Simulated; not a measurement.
# Al2HgISe3, r2SCAN: a self-consistent calculation at fixed positions

Program: an electronic-structure code (development build), plane waves with its own PAW datasets. The cell is a crystal's, with a point defect. It was generated, and needn't be a real material.

## Input

Lengths are in Å, energies in eV and positions fractional. Keys for the starting density, mixing and convergence are left out.

```yaml
crystal:
  lattice:
    - [-0.054026, 5.912679, -0.01396]
    - [5.96861, -0.054026, -0.01308]
    - [2.969597, 2.94246, -5.682766]
  atoms:
    - { symbol: Al, position: [0.775247, 0.258857, 0.477454] }
    - { symbol: Hg, position: [0.998332, 0.961624, 0.004201] }
    - { symbol: I, position: [0.434808, 0.412377, 0.729203] }
    - { symbol: Se, position: [0.602099, 0.110507, 0.27589] }
    - { symbol: Se, position: [0.869473, 0.853834, 0.710867] }
    - { symbol: Se, position: [0.142109, 0.567076, 0.327533] }
    - { symbol: Al, position: [0.485547, 0.491863, 0.999115] }
kpoints:
  mp_grid: { grid: [4, 4, 3], shift: [0.0, 0.0, 0.0] }
magnetization:
  spin_polarized: false
scf:
  occupations: { method: tetrahedron }
  lower_state_search: "off"
hamiltonian:
  pseudopotentials: { kind: paw }
  xc: r2scan
basis:
  ecutwfc: 500
```

## Result

- Free energy: -38873.5911 eV per cell, -5553.3702 eV per atom (its zero depends on the PAW datasets)
- Valence electrons: 91
- k-points at the start of the run: 26
- Spin: not polarised

Electrons near each atom are the smooth valence density's integral over a sphere (radii in Å: Al 1.40, Hg 1.40, I 1.40, Se 1.40). The spheres may overlap, only waves up to 11 Å⁻¹ are summed, and the values aren't ionic charges.

| Atom | Electrons |
|---|---|
| Al 1 | 2.13 |
| Hg 2 | 18.55 |
| I 3 | 15.30 |
| Se 4 | 15.01 |
| Se 5 | 15.04 |
| Se 6 | 15.05 |
| Al 7 | 2.21 |

Long-wave Fourier components of the smooth valence density, as its integral over the cell times exp(-iG·r), in electrons:

| h k l | d, Å | Re | Im |
|---|---|---|---|
| 0 0 1 | 5.669 | 3.01 | 0.71 |
| 0 1 1 | 5.291 | 11.2 | -0.76 |
| 0 1 0 | 5.271 | 9.37 | 2.94 |
| 1 0 1 | 5.252 | 6.57 | -0.17 |
| 1 0 0 | 5.232 | 9.91 | 3.74 |
| 1 -1 0 | 4.239 | 16.1 | -1.25 |
| 1 1 1 | 4.162 | 17.6 | 2.26 |
| 1 -1 1 | 3.395 | 23.9 | 37.8 |
| 1 -1 -1 | 3.394 | 10.6 | -48.0 |
| 1 1 2 | 3.365 | 9.28 | -37.4 |
| 1 1 0 | 3.345 | 13.1 | 46.4 |
| 0 1 2 | 3.199 | 14.2 | -3.03 |
| 1 0 2 | 3.191 | 27.7 | -3.01 |
| 0 1 -1 | 3.187 | 21.5 | 3.20 |

This state isn't known to be the ground state.
